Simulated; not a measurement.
# Cu2O6C2H4, PBE: a self-consistent calculation at fixed positions

Program: an electronic-structure code (development build), plane waves with its own PAW datasets. The cell is strained, with displaced atoms. It was generated, and needn't be a real material.

## Input

Lengths are in Å, energies in eV and positions fractional. Keys for the starting density, mixing and convergence are left out.

```yaml
crystal:
  lattice:
    - [3.312483, -0.011989, 0.013123]
    - [-0.021858, 6.115129, -0.055303]
    - [-1.478893, -0.060594, 7.221036]
  atoms:
    - { symbol: Cu, position: [0.495913, 0.500939, 0.494903] }
    - { symbol: Cu, position: [0.49496, 0.996868, 0.498549] }
    - { symbol: O, position: [0.106351, 0.745708, 0.440681] }
    - { symbol: O, position: [0.896773, 0.251517, 0.559676] }
    - { symbol: O, position: [0.429354, 0.43787, 0.231494] }
    - { symbol: O, position: [0.585285, 0.941968, 0.774401] }
    - { symbol: O, position: [0.590647, 0.559819, 0.777057] }
    - { symbol: O, position: [0.412393, 0.06103, 0.226439] }
    - { symbol: C, position: [0.416997, 0.251622, 0.149449] }
    - { symbol: C, position: [0.585784, 0.741381, 0.846562] }
    - { symbol: H, position: [0.412006, 0.245233, 0.998477] }
    - { symbol: H, position: [0.596041, 0.746781, 0.996453] }
    - { symbol: H, position: [0.04048, 0.747619, 0.312293] }
    - { symbol: H, position: [0.957307, 0.253144, 0.68422] }
kpoints:
  mp_grid: { grid: [6, 3, 3], shift: [0.0, 0.0, 0.5] }
magnetization:
  spin_polarized: false
scf:
  occupations: { method: fermi_dirac }
  lower_state_search: "off"
hamiltonian:
  pseudopotentials: { kind: paw }
  xc: pbe
basis:
  ecutwfc: 420
```

## Result

- Free energy: -17215.8725 eV per cell, -1229.7052 eV per atom (its zero depends on the PAW datasets)
- Energy extrapolated to zero smearing: -17215.7513 eV per cell
- Valence electrons: 86
- k-points at the start of the run: 28
- Spin: not polarised

Electrons near each atom are the smooth valence density's integral over a sphere (radii in Å: Cu 1.40, O 0.95, C 1.06, H 0.66). The spheres may overlap, only waves up to 11 Å⁻¹ are summed, and the values aren't ionic charges.

| Atom | Electrons |
|---|---|
| Cu 1 | 18.72 |
| Cu 2 | 18.65 |
| O 3 | 5.86 |
| O 4 | 5.87 |
| O 5 | 5.92 |
| O 6 | 5.80 |
| O 7 | 5.99 |
| O 8 | 5.86 |
| C 9 | 5.29 |
| C 10 | 5.43 |
| H 11 | 0.85 |
| H 12 | 0.87 |
| H 13 | 1.17 |
| H 14 | 1.25 |

Long-wave Fourier components of the smooth valence density, as its integral over the cell times exp(-iG·r), in electrons:

| h k l | d, Å | Re | Im |
|---|---|---|---|
| 0 0 1 | 7.226 | -37.9 | -0.70 |
| 0 1 0 | 6.114 | -0.35 | 0.27 |
| 0 1 -1 | 4.710 | 7.59 | -0.74 |
| 0 1 1 | 4.626 | -7.16 | 0.02 |
| 0 0 2 | 3.613 | 18.7 | 1.79 |
| 1 0 0 | 3.248 | -42.5 | -0.40 |
| 1 0 -1 | 3.208 | 30.0 | 0.24 |
| 0 1 -2 | 3.135 | 13.2 | 1.67 |
| 0 1 2 | 3.086 | -13.1 | -0.73 |
| 0 2 0 | 3.057 | 26.7 | -0.02 |
| 1 -1 0 | 2.881 | 0.47 | -0.40 |
| 1 1 0 | 2.856 | -0.23 | -0.80 |
| 1 -1 -1 | 2.843 | 19.1 | -0.20 |
| 1 1 -1 | 2.838 | -18.5 | 0.93 |

This state isn't known to be the ground state.
